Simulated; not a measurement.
# Sb4Yb4Pd, PBE: a self-consistent calculation at fixed positions

Program: an electronic-structure code (development build), plane waves with its own PAW datasets. The system is an isolated atom, molecule or cluster in a periodic box.

## Input

Lengths are in Å, energies in eV and positions fractional. Keys for the starting density, mixing and convergence are left out.

```yaml
crystal:
  lattice:
    - [16.015293, 0.0, 0.0]
    - [0.0, 15.446014, 0.0]
    - [0.0, 0.0, 15.643972]
  atoms:
    - { symbol: Sb, position: [0.651145393, 0.438560528, 0.435684801] }
    - { symbol: Sb, position: [0.397769419, 0.361712014, 0.544602645] }
    - { symbol: Sb, position: [0.523571509, 0.599058386, 0.642865084] }
    - { symbol: Sb, position: [0.419051414, 0.593872346, 0.371951799] }
    - { symbol: Yb, position: [0.577922993, 0.403077132, 0.621828306] }
    - { symbol: Pd, position: [0.496476765, 0.498431252, 0.501110721] }
    - { symbol: Yb, position: [0.467496489, 0.39566992, 0.357134916] }
    - { symbol: Yb, position: [0.596114599, 0.638287986, 0.45396146] }
    - { symbol: Yb, position: [0.348854607, 0.562519954, 0.561202299] }
kpoints:
  mp_grid: { grid: [1, 1, 1], shift: [0.0, 0.0, 0.0] }
magnetization:
  spin_polarized: false
scf:
  occupations: { method: fermi_dirac }
  lower_state_search: "off"
hamiltonian:
  pseudopotentials: { kind: paw }
  xc: pbe
basis:
  ecutwfc: 420
```

## Result

- Free energy: -88088.6501 eV per cell, -9787.6278 eV per atom (its zero depends on the PAW datasets)
- Energy extrapolated to zero smearing: -88088.2489 eV per cell
- Valence electrons: 174
- k-points at the start of the run: 1
- Spin: not polarised

Electrons near each atom are the smooth valence density's integral over a sphere (radii in Å: Sb 1.40, Yb 1.40, Pd 1.40). The spheres may overlap, only waves up to 11 Å⁻¹ are summed, and the values aren't ionic charges.

| Atom | Electrons |
|---|---|
| Sb 1 | 13.07 |
| Sb 2 | 13.10 |
| Sb 3 | 13.11 |
| Sb 4 | 13.10 |
| Yb 5 | 22.02 |
| Pd 6 | 17.54 |
| Yb 7 | 22.00 |
| Yb 8 | 22.00 |
| Yb 9 | 22.02 |

Long-wave Fourier components of the smooth valence density, as its integral over the cell times exp(-iG·r), in electrons:

| h k l | d, Å | Re | Im |
|---|---|---|---|
| 1 0 0 | 16.015 | -142 | -1.80 |
| 0 0 1 | 15.644 | -141 | -0.71 |
| 0 1 0 | 15.446 | -140 | -0.98 |
| 1 0 1 | 11.191 | 113 | 3.08 |
| 1 0 -1 | 11.191 | 114 | -0.26 |
| 1 1 0 | 11.118 | 115 | 5.06 |
| 1 -1 0 | 11.118 | 113 | 0.42 |
| 0 1 1 | 10.991 | 113 | -1.88 |
| 0 1 -1 | 10.991 | 113 | -1.12 |
| 1 1 1 | 9.062 | -89.9 | 1.30 |
| 1 1 -1 | 9.062 | -91.1 | -5.90 |
| 1 -1 1 | 9.062 | -92.4 | -7.27 |
| 1 -1 -1 | 9.062 | -90.7 | 2.27 |
| 2 0 0 | 8.008 | 70.7 | -0.35 |

This state isn't known to be the ground state.
